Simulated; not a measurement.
# YbOs2Si2, PBE: a self-consistent calculation at fixed positions

Program: an electronic-structure code (development build), plane waves with its own PAW datasets. The cell is strained, with displaced atoms. It was generated, and needn't be a real material.

## Input

Lengths are in Å, energies in eV and positions fractional. Keys for the starting density, mixing and convergence are left out.

```yaml
crystal:
  lattice:
    - [-0.017947, 4.123808, -0.053233]
    - [4.31107, -0.017947, -0.099048]
    - [2.262283, 2.115125, -5.01847]
  atoms:
    - { symbol: Yb, position: [0.973497, 0.990328, 0.995297] }
    - { symbol: Os, position: [0.731785, 0.202511, 0.505098] }
    - { symbol: Os, position: [0.23236, 0.726508, 0.504623] }
    - { symbol: Si, position: [0.36736, 0.395544, 0.248673] }
    - { symbol: Si, position: [0.623587, 0.576976, 0.775774] }
kpoints:
  mp_grid: { grid: [5, 5, 4], shift: [0.5, 0.0, 0.0] }
magnetization:
  spin_polarized: false
scf:
  occupations: { method: fermi_dirac }
hamiltonian:
  pseudopotentials: { kind: paw }
  xc: pbe
basis:
  ecutwfc: 420
```

## Result

- Free energy: -37838.0914 eV per cell, -7567.6183 eV per atom (its zero depends on the PAW datasets)
- Energy extrapolated to zero smearing: -37837.9837 eV per cell
- Valence electrons: 64
- k-points at the start of the run: 51
- Spin: not polarised

Electrons near each atom are the smooth valence density's integral over a sphere (radii in Å: Yb 1.40, Os 1.40, Si 1.40). The spheres may overlap, only waves up to 11 Å⁻¹ are summed, and the values aren't ionic charges.

| Atom | Electrons |
|---|---|
| Yb 1 | 22.02 |
| Os 2 | 14.92 |
| Os 3 | 14.95 |
| Si 4 | 3.94 |
| Si 5 | 3.88 |

Long-wave Fourier components of the smooth valence density, as its integral over the cell times exp(-iG·r), in electrons:

| h k l | d, Å | Re | Im |
|---|---|---|---|
| 0 0 1 | 4.937 | -4.98 | 1.36 |
| 0 1 1 | 4.017 | 14.8 | 1.36 |
| 0 1 0 | 3.882 | 17.1 | 1.23 |
| 1 0 1 | 3.840 | 15.4 | 3.78 |
| 1 0 0 | 3.770 | 15.7 | 3.00 |
| 1 -1 0 | 2.992 | 0.42 | 3.63 |
| 1 1 1 | 2.965 | 0.78 | -1.23 |
| 0 1 2 | 2.676 | 17.4 | 1.94 |
| 1 0 2 | 2.605 | 15.3 | 3.24 |
| 1 1 2 | 2.600 | 29.1 | 8.42 |
| 1 -1 -1 | 2.575 | 29.7 | -0.07 |
| 0 1 -1 | 2.558 | 14.2 | 0.25 |
| 1 -1 1 | 2.544 | 29.6 | -0.17 |
| 1 0 -1 | 2.541 | 15.3 | 2.08 |

This state isn't known to be the ground state.
